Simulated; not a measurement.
# Co2S8Y4, r2SCAN: a self-consistent calculation at fixed positions

Program: an electronic-structure code (development build), plane waves with its own PAW datasets. The cell is a known structure type with other elements put in, at an estimated volume. It was generated, and needn't be a real material.

## Input

Lengths are in Å, energies in eV and positions fractional. Keys for the starting density, mixing and convergence are left out.

```yaml
crystal:
  lattice:
    - [0.0, 5.48032904, 5.48032904]
    - [5.48032904, 0.0, 5.48032904]
    - [5.48032904, 5.48032904, 0.0]
  atoms:
    - { symbol: Co, position: [0.125, 0.125, 0.125] }
    - { symbol: Co, position: [0.875, 0.875, 0.875] }
    - { symbol: S, position: [0.2554, 0.2554, 0.2554] }
    - { symbol: S, position: [0.2662, 0.7446, 0.7446] }
    - { symbol: S, position: [0.2554, 0.2554, 0.7338] }
    - { symbol: S, position: [0.7446, 0.2662, 0.7446] }
    - { symbol: S, position: [0.7338, 0.2554, 0.2554] }
    - { symbol: S, position: [0.7446, 0.7446, 0.7446] }
    - { symbol: S, position: [0.2554, 0.7338, 0.2554] }
    - { symbol: S, position: [0.7446, 0.7446, 0.2662] }
    - { symbol: "Y", position: [0.5, 0.5, 0.5] }
    - { symbol: "Y", position: [0.0, 0.5, 0.5] }
    - { symbol: "Y", position: [0.5, 0.5, 0.0] }
    - { symbol: "Y", position: [0.5, 0.0, 0.5] }
kpoints:
  mp_grid: { grid: [3, 3, 3], shift: [0.0, 0.0, 0.0] }
magnetization:
  spin_polarized: false
scf:
  occupations: { method: methfessel_paxton, width: 0.0761 }
  lower_state_search: "off"
hamiltonian:
  pseudopotentials: { kind: paw }
  xc: r2scan
basis:
  ecutwfc: 500
```

## Result

- Free energy: -32968.0958 eV per cell, -2354.8640 eV per atom (its zero depends on the PAW datasets)
- Energy extrapolated to zero smearing: -32968.0942 eV per cell
- Valence electrons: 126
- k-points at the start of the run: 4
- Spin: not polarised

Electrons near each atom are the smooth valence density's integral over a sphere (radii in Å: Co 1.39, S 1.32, Y 1.40). The spheres may overlap, only waves up to 11 Å⁻¹ are summed, and the values aren't ionic charges.

| Atom | Electrons |
|---|---|
| Co 1 | 16.06 |
| Co 2 | 16.06 |
| S 3 | 5.43 |
| S 4 | 5.43 |
| S 5 | 5.43 |
| S 6 | 5.43 |
| S 7 | 5.43 |
| S 8 | 5.43 |
| S 9 | 5.43 |
| S 10 | 5.43 |
| Y 11 | 8.92 |
| Y 12 | 8.92 |
| Y 13 | 8.92 |
| Y 14 | 8.92 |

Long-wave Fourier components of the smooth valence density, as its integral over the cell times exp(-iG·r), in electrons:

| h k l | d, Å | Re | Im |
|---|---|---|---|
| 0 0 1 | 6.328 | 2.31 | 0.00 |
| 0 1 0 | 6.328 | 2.31 | 0.00 |
| 1 0 0 | 6.328 | 2.31 | 0.00 |
| 1 1 1 | 6.328 | -2.31 | 0.00 |
| 0 1 -1 | 3.875 | 27.8 | 0.00 |
| 1 0 -1 | 3.875 | 27.8 | 0.00 |
| 1 1 2 | 3.875 | -27.8 | 0.00 |
| 1 2 1 | 3.875 | -27.8 | 0.00 |
| 1 -1 0 | 3.875 | 27.8 | 0.00 |
| 2 1 1 | 3.875 | -27.8 | 0.00 |
| 0 1 2 | 3.305 | -29.6 | 0.00 |
| 0 2 1 | 3.305 | -29.6 | 0.00 |
| 1 0 2 | 3.305 | -29.6 | 0.00 |
| 1 1 -1 | 3.305 | 29.6 | 0.00 |

This state isn't known to be the ground state.
